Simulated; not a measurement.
# Ta2Te7, r2SCAN with spin-orbit coupling: a self-consistent calculation at fixed positions

Program: an electronic-structure code (development build), plane waves with its own PAW datasets. The cell is a crystal's, with a point defect. It was generated, and needn't be a real material.

## Input

Lengths are in Å, energies in eV and positions fractional. Keys for the starting density, mixing and convergence are left out.

```yaml
crystal:
  lattice:
    - [6.642383, -0.02999, -0.014472]
    - [-0.02999, 6.587351, -0.075578]
    - [-0.015128, -0.079001, 6.923812]
  atoms:
    - { symbol: Ta, position: [0.032772, 0.99973, 0.20701] }
    - { symbol: Ta, position: [0.992489, 0.036104, 0.723251] }
    - { symbol: Te, position: [0.632121, 0.153535, 0.01889] }
    - { symbol: Te, position: [0.828675, 0.661416, 0.991764] }
    - { symbol: Te, position: [0.397838, 0.809194, 0.921955] }
    - { symbol: Te, position: [0.846878, 0.327242, 0.472313] }
    - { symbol: Te, position: [0.316906, 0.127094, 0.50896] }
    - { symbol: Te, position: [0.116281, 0.74575, 0.52354] }
    - { symbol: Te, position: [0.68948, 0.865816, 0.454278] }
kpoints:
  mp_grid: { grid: [3, 3, 3], shift: [0.5, 0.5, 0.0] }
magnetization:
  noncollinear: true
  spin_orbit: true
scf:
  occupations: { method: fermi_dirac, width: 0.0285 }
hamiltonian:
  pseudopotentials: { kind: paw_fr }
  xc: r2scan
basis:
  ecutwfc: 500
```

## Result

- Free energy: -68722.2014 eV per cell, -7635.8002 eV per atom (its zero depends on the PAW datasets)
- Energy extrapolated to zero smearing: -68722.1939 eV per cell
- Valence electrons: 138
- k-points at the start of the run: 14
- Spin: spinor wavefunctions, with every site's spin moment under 0.01 μB

Electrons near each atom are the smooth valence density's integral over a sphere (radii in Å: Ta 1.40, Te 1.40). The spheres may overlap, only waves up to 11 Å⁻¹ are summed, and the values aren't ionic charges.

| Atom | Electrons |
|---|---|
| Ta 1 | 10.85 |
| Ta 2 | 11.15 |
| Te 3 | 14.01 |
| Te 4 | 14.04 |
| Te 5 | 14.01 |
| Te 6 | 14.08 |
| Te 7 | 14.19 |
| Te 8 | 14.30 |
| Te 9 | 14.07 |

Long-wave Fourier components of the smooth valence density, as its integral over the cell times exp(-iG·r), in electrons:

| h k l | d, Å | Re | Im |
|---|---|---|---|
| 0 0 1 | 6.922 | -13.9 | 2.39 |
| 1 0 0 | 6.642 | 15.3 | 15.1 |
| 0 1 0 | 6.586 | 39.5 | 13.1 |
| 0 1 -1 | 4.827 | 0.52 | 9.68 |
| 1 0 -1 | 4.804 | -26.0 | 13.3 |
| 1 0 1 | 4.782 | -8.54 | 9.61 |
| 0 1 1 | 4.718 | -10.9 | 9.81 |
| 1 -1 0 | 4.698 | -9.11 | -13.3 |
| 1 1 0 | 4.655 | 2.66 | -5.76 |
| 1 -1 1 | 3.911 | -4.92 | -2.61 |
| 1 1 -1 | 3.898 | -1.66 | -1.27 |
| 1 -1 -1 | 3.864 | -2.12 | 3.77 |
| 1 1 1 | 3.829 | 7.63 | 5.43 |
| 0 0 2 | 3.461 | 52.0 | 5.91 |

This state isn't known to be the ground state.
